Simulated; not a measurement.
# Sr2I8Ru2, r2SCAN: a self-consistent calculation at fixed positions

Program: an electronic-structure code (development build), plane waves with its own PAW datasets. The cell is a known structure type with other elements put in, then strained and with its atoms displaced. It was generated, and needn't be a real material.

## Input

Lengths are in Å, energies in eV and positions fractional. Keys for the starting density, mixing and convergence are left out.

```yaml
crystal:
  lattice:
    - [-0.223003, 7.508403, 0.02512]
    - [7.545995, -0.223003, -0.014735]
    - [3.675429, 3.618947, -6.779081]
  atoms:
    - { symbol: Sr, position: [0.244449, 0.248187, 0.50652] }
    - { symbol: Sr, position: [0.749747, 0.754709, 0.505353] }
    - { symbol: I, position: [0.785026, 0.288485, 0.760906] }
    - { symbol: I, position: [0.271644, 0.449573, 0.7712] }
    - { symbol: I, position: [0.457991, 0.958249, 0.757182] }
    - { symbol: I, position: [0.955048, 0.792941, 0.747033] }
    - { symbol: I, position: [0.708908, 0.539681, 0.251502] }
    - { symbol: I, position: [0.21065, 0.701525, 0.248983] }
    - { symbol: I, position: [0.052674, 0.211838, 0.238326] }
    - { symbol: I, position: [0.541853, 0.038938, 0.248399] }
    - { symbol: Ru, position: [0.507052, 0.003636, 0.994872] }
    - { symbol: Ru, position: [0.006657, 0.505205, 0.994399] }
kpoints:
  mp_grid: { grid: [3, 3, 3], shift: [0.0, 0.5, 0.5] }
magnetization:
  spin_polarized: false
scf:
  occupations: { method: methfessel_paxton, width: 0.0746 }
  lower_state_search: "off"
hamiltonian:
  pseudopotentials: { kind: paw }
  xc: r2scan
basis:
  ecutwfc: 500
```

## Result

- Free energy: -79119.9160 eV per cell, -6593.3263 eV per atom (its zero depends on the PAW datasets)
- Energy extrapolated to zero smearing: -79119.9155 eV per cell
- Valence electrons: 188
- k-points at the start of the run: 14
- Spin: not polarised

Electrons near each atom are the smooth valence density's integral over a sphere (radii in Å: Sr 1.40, I 1.40, Ru 1.40). The spheres may overlap, only waves up to 11 Å⁻¹ are summed, and the values aren't ionic charges.

| Atom | Electrons |
|---|---|
| Sr 1 | 8.02 |
| Sr 2 | 8.02 |
| I 3 | 15.34 |
| I 4 | 15.35 |
| I 5 | 15.33 |
| I 6 | 15.26 |
| I 7 | 15.23 |
| I 8 | 15.25 |
| I 9 | 15.27 |
| I 10 | 15.30 |
| Ru 11 | 15.71 |
| Ru 12 | 15.44 |

Long-wave Fourier components of the smooth valence density, as its integral over the cell times exp(-iG·r), in electrons:

| h k l | d, Å | Re | Im |
|---|---|---|---|
| 0 0 1 | 6.784 | 17.0 | 1.38 |
| 0 1 1 | 6.598 | -0.65 | -0.95 |
| 1 0 0 | 6.582 | 0.97 | -0.93 |
| 0 1 0 | 6.578 | 0.07 | -0.94 |
| 1 0 1 | 6.544 | -1.39 | 0.00 |
| 1 -1 0 | 5.480 | -41.0 | 1.79 |
| 1 1 1 | 5.165 | -40.5 | -0.18 |
| 1 -1 -1 | 4.279 | -38.1 | 3.83 |
| 1 -1 1 | 4.247 | -37.3 | 1.45 |
| 1 1 0 | 4.114 | -39.7 | 2.24 |
| 1 1 2 | 4.105 | -35.8 | 0.71 |
| 0 1 2 | 3.884 | 1.16 | -2.80 |
| 1 0 -1 | 3.884 | 0.61 | -2.84 |
| 0 1 -1 | 3.872 | -1.61 | -3.50 |

This state isn't known to be the ground state.
